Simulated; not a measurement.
# CrO, r2SCAN: a self-consistent calculation at fixed positions

Program: an electronic-structure code (development build), plane waves with its own PAW datasets. The system is an isolated atom, molecule or cluster in a periodic box.

## Input

Lengths are in Å, energies in eV and positions fractional. Keys for the starting density, mixing and convergence are left out.

```yaml
crystal:
  lattice:
    - [11.097141, 0.0, 0.0]
    - [0.0, 9.617998, 0.0]
    - [0.0, 0.0, 11.53146]
  atoms:
    - { symbol: Cr, position: [0.76435, 0.467287, 0.96126] }
    - { symbol: O, position: [0.010905, 0.471127, 0.918687] }
kpoints:
  mp_grid: { grid: [1, 1, 1], shift: [0.0, 0.0, 0.0] }
magnetization:
  spin_polarized: false
scf:
  occupations: { method: fermi_dirac }
  lower_state_search: "off"
hamiltonian:
  pseudopotentials: { kind: paw }
  xc: r2scan
basis:
  ecutwfc: 500
```

## Result

- Free energy: -3937.7295 eV per cell, -1968.8647 eV per atom (its zero depends on the PAW datasets)
- Energy extrapolated to zero smearing: -3937.6001 eV per cell
- Valence electrons: 20
- k-points at the start of the run: 1
- Spin: not polarised

Electrons near each atom are the smooth valence density's integral over a sphere (radii in Å: Cr 1.40, O 0.95). The spheres may overlap, only waves up to 11 Å⁻¹ are summed, and the values aren't ionic charges.

| Atom | Electrons |
|---|---|
| Cr 1 | 12.48 |
| O 2 | 5.21 |

Long-wave Fourier components of the smooth valence density, as its integral over the cell times exp(-iG·r), in electrons:

| h k l | d, Å | Re | Im |
|---|---|---|---|
| 0 0 1 | 11.531 | 18.2 | 6.25 |
| 1 0 0 | 11.097 | 7.61 | 12.6 |
| 0 1 0 | 9.618 | -18.8 | -3.75 |
| 1 0 1 | 7.996 | 3.69 | 15.1 |
| 1 0 -1 | 7.996 | 9.42 | 8.59 |
| 0 1 1 | 7.386 | -15.9 | -9.31 |
| 0 1 -1 | 7.386 | -18.2 | 2.44 |
| 1 1 0 | 7.268 | -4.68 | -13.1 |
| 1 -1 0 | 7.268 | -9.62 | -10.5 |
| 1 1 1 | 6.149 | -0.56 | -14.9 |
| 1 1 -1 | 6.149 | -7.09 | -9.77 |
| 1 -1 1 | 6.149 | -6.38 | -13.6 |
| 1 -1 -1 | 6.149 | -10.6 | -6.36 |
| 0 0 2 | 5.766 | 13.6 | 10.5 |

This state isn't known to be the ground state.
